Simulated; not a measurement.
# Pd3Ca3F3, a composed functional: a self-consistent calculation at fixed positions

Program: an electronic-structure code (development build), plane waves with its own PAW datasets. The cell is a known structure type with other elements put in, at an estimated volume. It was generated, and needn't be a real material.

## Input

Lengths are in Å, energies in eV and positions fractional. Keys for the starting density, mixing and convergence are left out.

```yaml
crystal:
  lattice:
    - [7.031245, 0.0, 0.0]
    - [-3.515622, 6.089237, 0.0]
    - [0.0, 0.0, 3.48022]
  atoms:
    - { symbol: Pd, position: [0.3333, 0.6667, 0.0] }
    - { symbol: Pd, position: [0.6667, 0.3333, 0.0] }
    - { symbol: Ca, position: [0.605, 0.0, 0.5] }
    - { symbol: Ca, position: [0.395, 0.395, 0.5] }
    - { symbol: Ca, position: [0.0, 0.605, 0.5] }
    - { symbol: F, position: [0.26, 0.0, 0.0] }
    - { symbol: F, position: [0.74, 0.74, 0.0] }
    - { symbol: F, position: [0.0, 0.26, 0.0] }
    - { symbol: Pd, position: [0.0, 0.0, 0.5] }
kpoints:
  mp_grid: { grid: [3, 3, 5], shift: [0.0, 0.0, 0.0] }
magnetization:
  spin_polarized: false
scf:
  occupations: { method: fermi_dirac }
  lower_state_search: "off"
hamiltonian:
  pseudopotentials: { kind: paw }
  xc: { exchange: pbe, correlation: pbe }
basis:
  ecutwfc: 420
```

## Result

- Free energy: -28795.9821 eV per cell, -3199.5536 eV per atom (its zero depends on the PAW datasets)
- Energy extrapolated to zero smearing: -28795.9321 eV per cell
- Valence electrons: 105
- k-points at the start of the run: 12
- Spin: not polarised

Electrons near each atom are the smooth valence density's integral over a sphere (radii in Å: Pd 1.40, Ca 1.40, F 0.96). The spheres may overlap, only waves up to 11 Å⁻¹ are summed, and the values aren't ionic charges.

| Atom | Electrons |
|---|---|
| Pd 1 | 17.37 |
| Pd 2 | 17.37 |
| Ca 3 | 8.60 |
| Ca 4 | 8.60 |
| Ca 5 | 8.60 |
| F 6 | 6.61 |
| F 7 | 6.61 |
| F 8 | 6.61 |
| Pd 9 | 17.12 |

Long-wave Fourier components of the smooth valence density, as its integral over the cell times exp(-iG·r), in electrons:

| h k l | d, Å | Re | Im |
|---|---|---|---|
| 1 0 0 | 6.089 | 0.92 | 0.00 |
| 0 1 0 | 6.089 | 0.92 | 0.00 |
| 1 -1 0 | 6.089 | 0.90 | 0.00 |
| 1 1 0 | 3.516 | 24.3 | 1.47 |
| 2 -1 0 | 3.516 | 24.4 | -1.47 |
| 1 -2 0 | 3.516 | 24.4 | 1.47 |
| 0 0 1 | 3.480 | 11.6 | 0.00 |
| 2 0 0 | 3.045 | 3.06 | 0.00 |
| 0 2 0 | 3.045 | 3.06 | 0.00 |
| 2 -2 0 | 3.045 | 3.09 | 0.00 |
| 0 1 1 | 3.022 | -15.5 | 0.00 |
| 0 1 -1 | 3.022 | -15.5 | 0.00 |
| 1 0 1 | 3.022 | -15.5 | 0.00 |
| 1 0 -1 | 3.022 | -15.5 | 0.00 |

This state isn't known to be the ground state.
